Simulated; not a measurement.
# Ba2Sb4, r2SCAN: a self-consistent calculation at fixed positions

Program: an electronic-structure code (development build), plane waves with its own PAW datasets. The cell is a slab in vacuum. It was generated, and needn't be a real material.

## Input

Lengths are in Å, energies in eV and positions fractional. Keys for the starting density, mixing and convergence are left out.

```yaml
crystal:
  lattice:
    - [5.158495, 0.0, 0.0]
    - [-0.858648, -9.139653, 0.0]
    - [0.0, 0.0, 19.59229743]
  atoms:
    - { symbol: Ba, position: [0.431794, 0.276895, 0.43384397] }
    - { symbol: Ba, position: [0.609922, 0.691904, 0.56615604] }
    - { symbol: Sb, position: [0.820017, 0.012011, 0.45844362] }
    - { symbol: Sb, position: [0.172079, 0.987765, 0.55872534] }
    - { symbol: Sb, position: [0.992179, 0.575702, 0.45202315] }
    - { symbol: Sb, position: [0.016738, 0.419452, 0.56106103] }
kpoints:
  mp_grid: { grid: [4, 2, 1], shift: [0.0, 0.5, 0.0] }
magnetization:
  spin_polarized: false
scf:
  occupations: { method: fermi_dirac }
  lower_state_search: "off"
hamiltonian:
  pseudopotentials: { kind: paw }
  xc: r2scan
efield:
  axis: 3
  dipole_correction: true
basis:
  ecutwfc: 500
```

## Result

- Free energy: -37927.0810 eV per cell, -6321.1802 eV per atom (its zero depends on the PAW datasets)
- Energy extrapolated to zero smearing: -37926.9891 eV per cell
- Valence electrons: 80
- k-points at the start of the run: 4
- Spin: not polarised

Electrons near each atom are the smooth valence density's integral over a sphere (radii in Å: Ba 1.40, Sb 1.40). The spheres may overlap, only waves up to 11 Å⁻¹ are summed, and the values aren't ionic charges.

| Atom | Electrons |
|---|---|
| Ba 1 | 7.33 |
| Ba 2 | 7.35 |
| Sb 3 | 13.07 |
| Sb 4 | 13.02 |
| Sb 5 | 13.16 |
| Sb 6 | 13.14 |

Long-wave Fourier components of the smooth valence density, as the integral over the cell of the density times exp(-iG·r), in electrons:

| h k l | d, Å | Re | Im |
|---|---|---|---|
| 0 0 1 | 19.592 | -73.7 | 2.68 |
| 0 0 2 | 9.796 | 56.7 | -4.27 |
| 0 1 0 | 9.140 | -1.29 | -0.76 |
| 0 1 1 | 8.283 | -1.57 | 0.47 |
| 0 1 -1 | 8.283 | 3.18 | 0.64 |
| 0 1 2 | 6.683 | 4.21 | 0.12 |
| 0 1 -2 | 6.683 | -3.32 | -0.13 |
| 0 0 3 | 6.531 | -33.8 | 4.13 |
| 0 1 3 | 5.314 | -5.58 | -0.82 |
| 0 1 -3 | 5.314 | 1.70 | -0.57 |
| 1 0 0 | 5.136 | 24.7 | 1.05 |
| 1 0 1 | 4.968 | -18.6 | 0.64 |
| 1 0 -1 | 4.968 | -28.1 | -3.28 |
| 0 0 4 | 4.898 | 10.8 | -2.30 |

This state isn't known to be the ground state.
